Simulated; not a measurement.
# Y4Pd2Si6, r2SCAN: a self-consistent calculation at fixed positions

Program: an electronic-structure code (development build), plane waves with its own PAW datasets. The cell is a known structure type with other elements put in, at an estimated volume. It was generated, and needn't be a real material.

## Input

Lengths are in Å, energies in eV and positions fractional. Keys for the starting density, mixing and convergence are left out.

```yaml
crystal:
  lattice:
    - [4.032412, 6.984341, 0.0]
    - [-4.032412, 6.984341, 0.0]
    - [0.0, 0.0, 4.225725]
  atoms:
    - { symbol: "Y", position: [0.5, 0.5, 0.0] }
    - { symbol: "Y", position: [0.5, 0.0, 0.0] }
    - { symbol: "Y", position: [0.0, 0.5, 0.0] }
    - { symbol: Pd, position: [0.3333, 0.3334, 0.5] }
    - { symbol: Pd, position: [0.6666, 0.6667, 0.5] }
    - { symbol: Si, position: [0.16376, 0.16376, 0.5] }
    - { symbol: Si, position: [0.83624, 0.32752, 0.5] }
    - { symbol: Si, position: [0.67248, 0.16376, 0.5] }
    - { symbol: Si, position: [0.83624, 0.83624, 0.5] }
    - { symbol: Si, position: [0.16376, 0.67248, 0.5] }
    - { symbol: Si, position: [0.32752, 0.83624, 0.5] }
    - { symbol: "Y", position: [0.0, 0.0, 0.0] }
kpoints:
  mp_grid: { grid: [3, 3, 4], shift: [0.0, 0.0, 0.5] }
magnetization:
  spin_polarized: false
scf:
  occupations: { method: fermi_dirac }
  lower_state_search: "off"
hamiltonian:
  pseudopotentials: { kind: paw }
  xc: r2scan
basis:
  ecutwfc: 500
```

## Result

- Free energy: -33256.3130 eV per cell, -2771.3594 eV per atom (its zero depends on the PAW datasets)
- Energy extrapolated to zero smearing: -33256.2439 eV per cell
- Valence electrons: 104
- k-points at the start of the run: 8
- Spin: not polarised

Electrons near each atom are the smooth valence density's integral over a sphere (radii in Å: Y 1.40, Pd 1.40, Si 1.40). The spheres may overlap, only waves up to 11 Å⁻¹ are summed, and the values aren't ionic charges.

| Atom | Electrons |
|---|---|
| Y 1 | 8.77 |
| Y 2 | 8.77 |
| Y 3 | 8.77 |
| Pd 4 | 17.64 |
| Pd 5 | 17.64 |
| Si 6 | 3.72 |
| Si 7 | 3.72 |
| Si 8 | 3.72 |
| Si 9 | 3.72 |
| Si 10 | 3.72 |
| Si 11 | 3.72 |
| Y 12 | 8.86 |

Long-wave Fourier components of the smooth valence density, as its integral over the cell times exp(-iG·r), in electrons:

| h k l | d, Å | Re | Im |
|---|---|---|---|
| 0 1 0 | 6.984 | -12.9 | 0.01 |
| 1 0 0 | 6.984 | -12.9 | -0.01 |
| 1 1 0 | 6.984 | -12.9 | 0.00 |
| 0 0 1 | 4.226 | -12.8 | 0.00 |
| 1 -1 0 | 4.032 | 24.2 | 0.02 |
| 1 2 0 | 4.032 | 24.2 | -0.01 |
| 2 1 0 | 4.032 | 24.2 | 0.01 |
| 0 1 1 | 3.615 | 11.4 | 0.00 |
| 0 1 -1 | 3.615 | 11.4 | 0.00 |
| 1 0 1 | 3.615 | 11.4 | 0.00 |
| 1 0 -1 | 3.615 | 11.4 | 0.00 |
| 1 1 1 | 3.615 | 11.4 | 0.00 |
| 1 1 -1 | 3.615 | 11.4 | 0.00 |
| 0 2 0 | 3.492 | 6.58 | 0.01 |

This state isn't known to be the ground state.
